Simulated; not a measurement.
# Hg2Br2S2Al2Si2Na2, r2SCAN: a self-consistent calculation at fixed positions

Program: an electronic-structure code (development build), plane waves with its own PAW datasets. The cell is a stack of two films. It was generated, and needn't be a real material.

## Input

Lengths are in Å, energies in eV and positions fractional. Keys for the starting density, mixing and convergence are left out.

```yaml
crystal:
  lattice:
    - [4.29228, 0.072677, -0.067877]
    - [0.148542, 8.672543, -0.038311]
    - [-0.165785, -0.045782, 10.212048]
  atoms:
    - { symbol: Hg, position: [0.828719, 0.400723, 0.331719] }
    - { symbol: Hg, position: [0.277433, 0.975445, 0.295201] }
    - { symbol: Br, position: [0.811948, 0.227732, 0.145886] }
    - { symbol: Br, position: [0.325377, 0.168002, 0.479674] }
    - { symbol: S, position: [0.776358, 0.565958, 0.519115] }
    - { symbol: S, position: [0.292229, 0.849955, 0.093237] }
    - { symbol: Al, position: [0.639298, 0.100818, 0.787349] }
    - { symbol: Al, position: [0.200668, 0.000553, 0.976892] }
    - { symbol: Si, position: [0.719687, 0.390944, 0.693907] }
    - { symbol: Si, position: [0.208897, 0.945068, 0.72011] }
    - { symbol: Na, position: [0.669618, 0.690006, 0.837686] }
    - { symbol: Na, position: [0.154298, 0.430912, 0.912241] }
kpoints:
  mp_grid: { grid: [4, 2, 2], shift: [0.0, 0.0, 0.0] }
magnetization:
  spin_polarized: false
scf:
  occupations: { method: fermi_dirac }
  lower_state_search: "off"
hamiltonian:
  pseudopotentials: { kind: paw }
  xc: r2scan
basis:
  ecutwfc: 500
```

## Result

- Free energy: -40386.0334 eV per cell, -3365.5028 eV per atom (its zero depends on the PAW datasets)
- Energy extrapolated to zero smearing: -40385.9646 eV per cell
- Valence electrons: 98
- k-points at the start of the run: 12
- Spin: not polarised

Electrons near each atom are the smooth valence density's integral over a sphere (radii in Å: Hg 1.40, Br 1.40, S 1.32, Al 1.40, Si 1.40, Na 1.40). The spheres may overlap, only waves up to 11 Å⁻¹ are summed, and the values aren't ionic charges.

| Atom | Electrons |
|---|---|
| Hg 1 | 18.64 |
| Hg 2 | 18.63 |
| Br 3 | 6.16 |
| Br 4 | 6.07 |
| S 5 | 5.21 |
| S 6 | 5.69 |
| Al 7 | 1.89 |
| Al 8 | 2.71 |
| Si 9 | 2.93 |
| Si 10 | 3.01 |
| Na 11 | 8.22 |
| Na 12 | 8.20 |

Long-wave Fourier components of the smooth valence density, as its integral over the cell times exp(-iG·r), in electrons:

| h k l | d, Å | Re | Im |
|---|---|---|---|
| 0 0 1 | 10.208 | -5.16 | -21.5 |
| 0 1 0 | 8.669 | -0.27 | -11.3 |
| 0 1 -1 | 6.634 | 14.3 | 19.9 |
| 0 1 1 | 6.581 | -10.3 | -2.88 |
| 0 0 2 | 5.104 | -17.3 | 26.9 |
| 0 1 -2 | 4.414 | -12.3 | 10.8 |
| 0 1 2 | 4.383 | -6.14 | -11.9 |
| 0 2 0 | 4.334 | 17.8 | 18.2 |
| 1 0 0 | 4.289 | 4.28 | -1.35 |
| 0 2 -1 | 4.001 | -25.5 | 14.8 |
| 1 0 -1 | 4.000 | 5.87 | -0.36 |
| 0 2 1 | 3.978 | 8.96 | -11.3 |
| 1 0 1 | 3.910 | -4.83 | -11.1 |
| 1 1 0 | 3.897 | -6.25 | -41.3 |

This state isn't known to be the ground state.
